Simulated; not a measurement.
# Mo4Cl16O4Br, r2SCAN: a self-consistent calculation at fixed positions

Program: an electronic-structure code (development build), plane waves with its own PAW datasets. The cell is a crystal's, with a point defect. It was generated, and needn't be a real material. It carries a charge of +1 e.

## Input

Lengths are in Å, energies in eV and positions fractional. Keys for the starting density, mixing and convergence are left out.

```yaml
crystal:
  lattice:
    - [10.686169, -1.807091, 6.831295]
    - [-0.324525, 7.409026, -0.056981]
    - [-2.069523, -1.873675, 6.700153]
  atoms:
    - { symbol: Mo, position: [0.041245, 0.277101, 0.158206], spin: -2.0 }
    - { symbol: Mo, position: [0.542668, 0.264493, 0.660605], spin: 2.0 }
    - { symbol: Mo, position: [0.45426, 0.731675, 0.340384], spin: 2.0 }
    - { symbol: Mo, position: [0.962111, 0.739896, 0.83544], spin: -2.0 }
    - { symbol: Cl, position: [0.412504, 0.103698, 0.918901], spin: 0.0 }
    - { symbol: Cl, position: [0.912739, 0.106024, 0.414582], spin: 0.0 }
    - { symbol: Cl, position: [0.080902, 0.881501, 0.591906], spin: 0.0 }
    - { symbol: Cl, position: [0.581979, 0.894699, 0.092445], spin: 0.0 }
    - { symbol: Cl, position: [0.403539, 0.136435, 0.472078], spin: 0.0 }
    - { symbol: Cl, position: [0.905695, 0.141619, 0.986773], spin: 0.0 }
    - { symbol: Cl, position: [0.092574, 0.869296, 0.032725], spin: 0.0 }
    - { symbol: Cl, position: [0.592521, 0.869009, 0.518738], spin: 0.0 }
    - { symbol: Cl, position: [0.183407, 0.269472, 0.324658], spin: 0.0 }
    - { symbol: Cl, position: [0.683689, 0.272953, 0.82692], spin: 0.0 }
    - { symbol: Cl, position: [0.317965, 0.729307, 0.17017], spin: 0.0 }
    - { symbol: Cl, position: [0.819359, 0.721115, 0.664409], spin: 0.0 }
    - { symbol: Cl, position: [0.172443, 0.304056, 0.888688], spin: 0.0 }
    - { symbol: Cl, position: [0.671797, 0.310906, 0.393088], spin: 0.0 }
    - { symbol: Cl, position: [0.325838, 0.691168, 0.60854], spin: 0.0 }
    - { symbol: Cl, position: [0.8276, 0.686571, 0.103863], spin: 0.0 }
    - { symbol: O, position: [0.501603, 0.480737, 0.756679], spin: 0.0 }
    - { symbol: O, position: [0.99928, 0.489189, 0.27187], spin: 0.0 }
    - { symbol: O, position: [0.000164, 0.50963, 0.731551], spin: 0.0 }
    - { symbol: O, position: [0.501446, 0.513838, 0.240596], spin: 0.0 }
    - { symbol: Br, position: [0.222439, 0.138198, 0.595824], spin: 0.0 }
kpoints:
  mp_grid: { grid: [2, 3, 3], shift: [0.0, 0.0, 0.5] }
magnetization:
  spin_polarized: true
scf:
  occupations: { method: fermi_dirac }
hamiltonian:
  pseudopotentials: { kind: paw }
  xc: r2scan
total_charge: 1
basis:
  ecutwfc: 500
```

## Result

- Free energy: -42288.7031 eV per cell, -1691.5481 eV per atom (its zero depends on the PAW datasets)
- Energy extrapolated to zero smearing: -42288.6200 eV per cell
- Valence electrons: 198
- k-points at the start of the run: 10
- Spin: collinear
- Total spin moment of the cell: about -1.4 μB

Electrons near each atom are the smooth valence density's integral over a sphere (radii in Å: Mo 1.40, Cl 1.28, O 0.95, Br 1.40). The spheres may overlap, only waves up to 11 Å⁻¹ are summed, and the values aren't ionic charges. The spin moments are the program's own, from other spheres that don't overlap.

| Atom | Electrons | Spin moment, μB |
|---|---|---|
| Mo 1 | 13.19 | -0.19 |
| Mo 2 | 13.08 | -0.01 |
| Mo 3 | 12.98 | 0.00 |
| Mo 4 | 12.86 | -0.01 |
| Cl 5 | 6.11 | 0.00 |
| Cl 6 | 6.09 | -0.05 |
| Cl 7 | 6.27 | -0.04 |
| Cl 8 | 6.12 | -0.01 |
| Cl 9 | 6.27 | -0.06 |
| Cl 10 | 6.19 | -0.03 |
| Cl 11 | 6.18 | -0.01 |
| Cl 12 | 6.17 | 0.00 |
| Cl 13 | 6.18 | -0.07 |
| Cl 14 | 6.10 | 0.00 |
| Cl 15 | 6.15 | 0.00 |
| Cl 16 | 6.11 | -0.02 |
| Cl 17 | 6.44 | -0.08 |
| Cl 18 | 6.20 | -0.01 |
| Cl 19 | 6.24 | 0.00 |
| Cl 20 | 6.17 | 0.00 |
| O 21 | 5.64 | 0.00 |
| O 22 | 5.66 | 0.04 |
| O 23 | 5.54 | 0.00 |
| O 24 | 5.58 | 0.00 |
| Br 25 | 6.28 | -0.23 |

Long-wave Fourier components of the smooth valence density, as the integral over the cell of the density times exp(-iG·r), in electrons:

| h k l | d, Å | Re | Im |
|---|---|---|---|
| 1 0 0 | 12.174 | 1.52 | -6.75 |
| 0 1 0 | 7.127 | -1.25 | -4.55 |
| 0 0 1 | 6.787 | -5.58 | 2.30 |
| 1 0 1 | 6.707 | 18.4 | 4.95 |
| 1 -1 0 | 6.490 | 2.97 | -3.68 |
| 2 0 0 | 6.087 | 48.8 | -1.20 |
| 1 1 0 | 5.859 | -3.24 | -3.95 |
| 1 -1 1 | 5.731 | 49.7 | 5.27 |
| 0 1 -1 | 5.537 | -3.86 | 0.36 |
| 1 0 -1 | 5.369 | 33.7 | 2.43 |
| 2 0 1 | 5.253 | 5.44 | -1.55 |
| 2 -1 0 | 4.921 | 19.8 | -4.68 |
| 2 -1 1 | 4.893 | 4.28 | 4.02 |
| 1 1 -1 | 4.550 | 28.1 | 2.37 |

This state isn't known to be the ground state.
